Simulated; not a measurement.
# NaNbO3, r2SCAN: a self-consistent calculation at fixed positions

Program: an electronic-structure code (development build), plane waves with its own PAW datasets. The cell matches entry 1542168 of the Crystallography Open Database, at 1.002 times its volume per atom.

## Input

Lengths are in Å, energies in eV and positions fractional. Keys for the starting density, mixing and convergence are left out.

```yaml
crystal:
  lattice:
    - [3.94304, 0.0, 0.0]
    - [0.0, 3.94304, 0.0]
    - [0.0, 0.0, 3.94304]
  atoms:
    - { symbol: Na, position: [0.0, 0.0, 0.0] }
    - { symbol: Nb, position: [0.5, 0.5, 0.5] }
    - { symbol: O, position: [0.5, 0.5, 0.0] }
    - { symbol: O, position: [0.0, 0.5, 0.5] }
    - { symbol: O, position: [0.5, 0.0, 0.5] }
kpoints:
  mp_grid: { grid: [5, 5, 5], shift: [0.0, 0.0, 0.0] }
magnetization:
  spin_polarized: false
scf:
  occupations: { method: fermi_dirac, width: 0.028 }
  lower_state_search: "off"
hamiltonian:
  pseudopotentials: { kind: paw }
  xc: r2scan
basis:
  ecutwfc: 500
```

## Result

- Free energy: -7763.7307 eV per cell, -1552.7461 eV per atom (its zero depends on the PAW datasets)
- Energy extrapolated to zero smearing: -7763.7307 eV per cell
- Valence electrons: 40
- k-points at the start of the run: 10
- Spin: not polarised

Electrons near each atom are the smooth valence density's integral over a sphere (radii in Å: Na 1.40, Nb 1.40, O 0.95). The spheres may overlap, only waves up to 11 Å⁻¹ are summed, and the values aren't ionic charges.

| Atom | Electrons |
|---|---|
| Na 1 | 8.20 |
| Nb 2 | 12.06 |
| O 3 | 5.81 |
| O 4 | 5.81 |
| O 5 | 5.81 |

Long-wave Fourier components of the smooth valence density, as its integral over the cell times exp(-iG·r), in electrons:

| h k l | d, Å | Re | Im |
|---|---|---|---|
| 0 0 1 | 3.943 | -6.22 | 0.00 |
| 0 1 0 | 3.943 | -6.22 | 0.00 |
| 1 0 0 | 3.943 | -6.22 | 0.00 |
| 0 1 1 | 2.788 | 8.16 | 0.00 |
| 0 1 -1 | 2.788 | 8.16 | 0.00 |
| 1 0 1 | 2.788 | 8.16 | 0.00 |
| 1 0 -1 | 2.788 | 8.16 | 0.00 |
| 1 1 0 | 2.788 | 8.16 | 0.00 |
| 1 -1 0 | 2.788 | 8.16 | 0.00 |
| 1 1 1 | 2.276 | 11.9 | 0.00 |
| 1 1 -1 | 2.276 | 11.9 | 0.00 |
| 1 -1 1 | 2.276 | 11.9 | 0.00 |
| 1 -1 -1 | 2.276 | 11.9 | 0.00 |
| 0 0 2 | 1.972 | 17.9 | 0.00 |

This state isn't known to be the ground state.
